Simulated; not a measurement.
# Ge6Ti10, PBE: a self-consistent calculation at fixed positions

Program: an electronic-structure code (development build), plane waves with its own PAW datasets. The cell is strained, with displaced atoms. It was generated, and needn't be a real material.

## Input

Lengths are in Å, energies in eV and positions fractional. Keys for the starting density, mixing and convergence are left out.

```yaml
crystal:
  lattice:
    - [3.905422, 6.682031, 0.022467]
    - [-3.744403, 6.589066, 0.00117]
    - [0.014759, 0.009457, 5.259903]
  atoms:
    - { symbol: Ge, position: [0.600013, 0.404937, 0.240872] }
    - { symbol: Ge, position: [0.602903, 0.994502, 0.749246] }
    - { symbol: Ge, position: [4.8e-05, 0.599026, 0.248025] }
    - { symbol: Ge, position: [0.396256, 0.604396, 0.741759] }
    - { symbol: Ge, position: [0.392474, 0.004847, 0.2465] }
    - { symbol: Ge, position: [0.999039, 0.398153, 0.750654] }
    - { symbol: Ti, position: [0.331215, 0.331088, 0.00238] }
    - { symbol: Ti, position: [0.668493, 0.665697, 0.496508] }
    - { symbol: Ti, position: [0.67138, 0.660229, 0.992228] }
    - { symbol: Ti, position: [0.334662, 0.333075, 0.510808] }
    - { symbol: Ti, position: [0.221539, 0.779335, 0.252346] }
    - { symbol: Ti, position: [0.226319, 5.4e-05, 0.754828] }
    - { symbol: Ti, position: [0.988565, 0.236329, 0.252107] }
    - { symbol: Ti, position: [0.763159, 0.231947, 0.743766] }
    - { symbol: Ti, position: [0.776851, 0.998857, 0.253079] }
    - { symbol: Ti, position: [0.003033, 0.766717, 0.745063] }
kpoints:
  mp_grid: { grid: [3, 3, 4], shift: [0.0, 0.5, 0.0] }
magnetization:
  spin_polarized: false
scf:
  occupations: { method: fermi_dirac }
  lower_state_search: "off"
hamiltonian:
  pseudopotentials: { kind: paw }
  xc: pbe
basis:
  ecutwfc: 420
```

## Result

- Free energy: -50777.1704 eV per cell, -3173.5732 eV per atom (its zero depends on the PAW datasets)
- Energy extrapolated to zero smearing: -50776.9222 eV per cell
- Valence electrons: 204
- k-points at the start of the run: 19
- Spin: not polarised

Electrons near each atom are the smooth valence density's integral over a sphere (radii in Å: Ge 1.40, Ti 1.40). The spheres may overlap, only waves up to 11 Å⁻¹ are summed, and the values aren't ionic charges.

| Atom | Electrons |
|---|---|
| Ge 1 | 13.25 |
| Ge 2 | 13.24 |
| Ge 3 | 13.24 |
| Ge 4 | 13.24 |
| Ge 5 | 13.21 |
| Ge 6 | 13.26 |
| Ti 7 | 11.10 |
| Ti 8 | 11.12 |
| Ti 9 | 11.13 |
| Ti 10 | 11.10 |
| Ti 11 | 10.78 |
| Ti 12 | 10.80 |
| Ti 13 | 10.79 |
| Ti 14 | 10.77 |
| Ti 15 | 10.79 |
| Ti 16 | 10.77 |

Long-wave Fourier components of the smooth valence density, as its integral over the cell times exp(-iG·r), in electrons:

| h k l | d, Å | Re | Im |
|---|---|---|---|
| 1 0 0 | 6.697 | -8.63 | 0.40 |
| 1 1 0 | 6.634 | -9.62 | -0.88 |
| 0 1 0 | 6.558 | -10.9 | 0.08 |
| 0 0 1 | 5.260 | -0.38 | 0.79 |
| 1 0 1 | 4.150 | 0.35 | -1.61 |
| 1 1 1 | 4.129 | -1.69 | -1.81 |
| 1 0 -1 | 4.123 | -0.66 | 1.27 |
| 1 1 -1 | 4.115 | -0.14 | -0.13 |
| 0 1 -1 | 4.109 | 0.28 | -0.52 |
| 0 1 1 | 4.097 | -0.69 | -1.20 |
| 2 1 0 | 3.869 | -5.42 | 0.48 |
| 1 -1 0 | 3.824 | -6.16 | -2.11 |
| 1 2 0 | 3.789 | -6.01 | 1.22 |
| 2 0 0 | 3.348 | 0.34 | 0.37 |

This state isn't known to be the ground state.
